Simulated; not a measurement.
# Al6Zr2, PBE: a self-consistent calculation at fixed positions

Program: an electronic-structure code (development build), plane waves with its own PAW datasets. The cell matches entry 2100752 of the Crystallography Open Database, at 0.993 times its volume per atom.

## Input

Lengths are in Å, energies in eV and positions fractional. Keys for the starting density, mixing and convergence are left out.

```yaml
crystal:
  lattice:
    - [0.0, 3.99706, 0.0]
    - [3.99706, 0.0, 0.0]
    - [1.99853, 1.99853, -8.621638]
  atoms:
    - { symbol: Al, position: [0.5, 0.0, 0.0] }
    - { symbol: Al, position: [0.0, 0.5, 0.0] }
    - { symbol: Al, position: [0.75, 0.25, 0.5] }
    - { symbol: Al, position: [0.25, 0.75, 0.5] }
    - { symbol: Al, position: [0.3751, 0.3751, 0.2498] }
    - { symbol: Al, position: [0.6249, 0.6249, 0.7502] }
    - { symbol: Zr, position: [0.1191, 0.1191, 0.7618] }
    - { symbol: Zr, position: [0.8809, 0.8809, 0.2382] }
kpoints:
  mp_grid: { grid: [5, 5, 2], shift: [0.0, 0.0, 0.5] }
magnetization:
  spin_polarized: false
scf:
  occupations: { method: fermi_dirac, width: 0.1322 }
  lower_state_search: "off"
hamiltonian:
  pseudopotentials: { kind: paw }
  xc: pbe
basis:
  ecutwfc: 420
```

## Result

- Free energy: -11596.6559 eV per cell, -1449.5820 eV per atom (its zero depends on the PAW datasets)
- Energy extrapolated to zero smearing: -11596.6004 eV per cell
- Valence electrons: 42
- k-points at the start of the run: 15
- Spin: not polarised

Electrons near each atom are the smooth valence density's integral over a sphere (radii in Å: Al 1.40, Zr 1.40). The spheres may overlap, only waves up to 11 Å⁻¹ are summed, and the values aren't ionic charges.

| Atom | Electrons |
|---|---|
| Al 1 | 2.27 |
| Al 2 | 2.27 |
| Al 3 | 2.14 |
| Al 4 | 2.14 |
| Al 5 | 2.23 |
| Al 6 | 2.23 |
| Zr 7 | 10.23 |
| Zr 8 | 10.23 |

Long-wave Fourier components of the smooth valence density, as its integral over the cell times exp(-iG·r), in electrons:

| h k l | d, Å | Re | Im |
|---|---|---|---|
| 0 0 1 | 8.622 | 1.61 | 0.00 |
| 0 0 2 | 4.311 | -13.7 | 0.00 |
| 0 1 0 | 3.894 | 9.69 | 0.00 |
| 0 1 1 | 3.894 | 9.69 | 0.00 |
| 1 0 0 | 3.894 | 9.69 | 0.00 |
| 1 0 1 | 3.894 | 9.69 | 0.00 |
| 0 1 2 | 3.282 | -7.16 | 0.00 |
| 0 1 -1 | 3.282 | -7.16 | 0.00 |
| 1 0 2 | 3.282 | -7.16 | 0.00 |
| 1 0 -1 | 3.282 | -7.16 | 0.00 |
| 0 0 3 | 2.874 | -2.51 | 0.00 |
| 1 1 1 | 2.826 | 10.2 | 0.00 |
| 1 -1 0 | 2.826 | 10.2 | 0.00 |
| 1 1 0 | 2.686 | 0.72 | 0.00 |

This state isn't known to be the ground state.
